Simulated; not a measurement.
# B3NaBa4N6, r2SCAN: a self-consistent calculation at fixed positions

Program: an electronic-structure code (development build), plane waves with its own PAW datasets. The cell is disordered. It was generated, and needn't be a real material.

## Input

Lengths are in Å, energies in eV and positions fractional. Keys for the starting density, mixing and convergence are left out.

```yaml
crystal:
  lattice:
    - [7.132618, -0.50645, 0.273412]
    - [-0.040357, 6.979558, 1.236574]
    - [0.754279, -0.32071, 5.651941]
  atoms:
    - { symbol: B, position: [0.417128, 0.851931, 0.648969] }
    - { symbol: B, position: [0.417294, 0.357138, 0.528157] }
    - { symbol: B, position: [0.567775, 0.798266, 0.303274] }
    - { symbol: Na, position: [0.748758, 0.435411, 0.268724] }
    - { symbol: Ba, position: [0.373139, 0.453263, 0.002932] }
    - { symbol: Ba, position: [0.770662, 0.81808, 0.807113] }
    - { symbol: Ba, position: [0.189234, 0.955896, 0.069591] }
    - { symbol: Ba, position: [0.954302, 0.315199, 0.737092] }
    - { symbol: "N", position: [0.870491, 0.116487, 0.303597] }
    - { symbol: "N", position: [0.048246, 0.618178, 0.959121] }
    - { symbol: "N", position: [0.121931, 0.76901, 0.533639] }
    - { symbol: "N", position: [0.405761, 0.145964, 0.341482] }
    - { symbol: "N", position: [0.068398, 0.561171, 0.313176] }
    - { symbol: "N", position: [0.83526, 0.7674, 0.326415] }
kpoints:
  mp_grid: { grid: [3, 3, 3], shift: [0.0, 0.0, 0.0] }
magnetization:
  spin_polarized: false
scf:
  occupations: { method: gaussian, width: 0.0524 }
  lower_state_search: "off"
hamiltonian:
  pseudopotentials: { kind: paw }
  xc: r2scan
basis:
  ecutwfc: 500
```

## Result

- Free energy: -28106.1760 eV per cell, -2007.5840 eV per atom (its zero depends on the PAW datasets)
- Energy extrapolated to zero smearing: -28106.1688 eV per cell
- Valence electrons: 88
- k-points at the start of the run: 14
- Spin: not polarised

Electrons near each atom are the smooth valence density's integral over a sphere (radii in Å: B 1.15, Na 1.40, Ba 1.40, N 1.02). The spheres may overlap, only waves up to 11 Å⁻¹ are summed, and the values aren't ionic charges.

| Atom | Electrons |
|---|---|
| B 1 | 2.14 |
| B 2 | 2.23 |
| B 3 | 2.20 |
| Na 4 | 8.41 |
| Ba 5 | 7.44 |
| Ba 6 | 7.44 |
| Ba 7 | 7.43 |
| Ba 8 | 7.37 |
| N 9 | 4.36 |
| N 10 | 4.50 |
| N 11 | 4.32 |
| N 12 | 4.43 |
| N 13 | 4.38 |
| N 14 | 4.41 |

Long-wave Fourier components of the smooth valence density, as the integral over the cell of the density times exp(-iG·r), in electrons:

| h k l | d, Å | Re | Im |
|---|---|---|---|
| 1 0 0 | 7.018 | 13.1 | 1.98 |
| 0 1 0 | 7.011 | -7.01 | 6.64 |
| 0 0 1 | 5.576 | 1.68 | -12.0 |
| 1 -1 0 | 5.202 | -1.51 | -8.24 |
| 1 0 1 | 4.817 | 3.88 | -4.25 |
| 1 1 0 | 4.749 | -2.68 | 3.30 |
| 0 1 1 | 4.672 | -6.43 | 3.47 |
| 0 1 -1 | 4.110 | 0.55 | -0.65 |
| 1 1 1 | 4.067 | 0.61 | -2.73 |
| 1 0 -1 | 4.022 | -3.39 | -6.75 |
| 1 -1 1 | 3.879 | -7.50 | 3.12 |
| 1 -1 -1 | 3.732 | 16.8 | -0.08 |
| 2 0 0 | 3.509 | -2.94 | 8.45 |
| 0 2 0 | 3.505 | -0.73 | 8.21 |

This state isn't known to be the ground state.
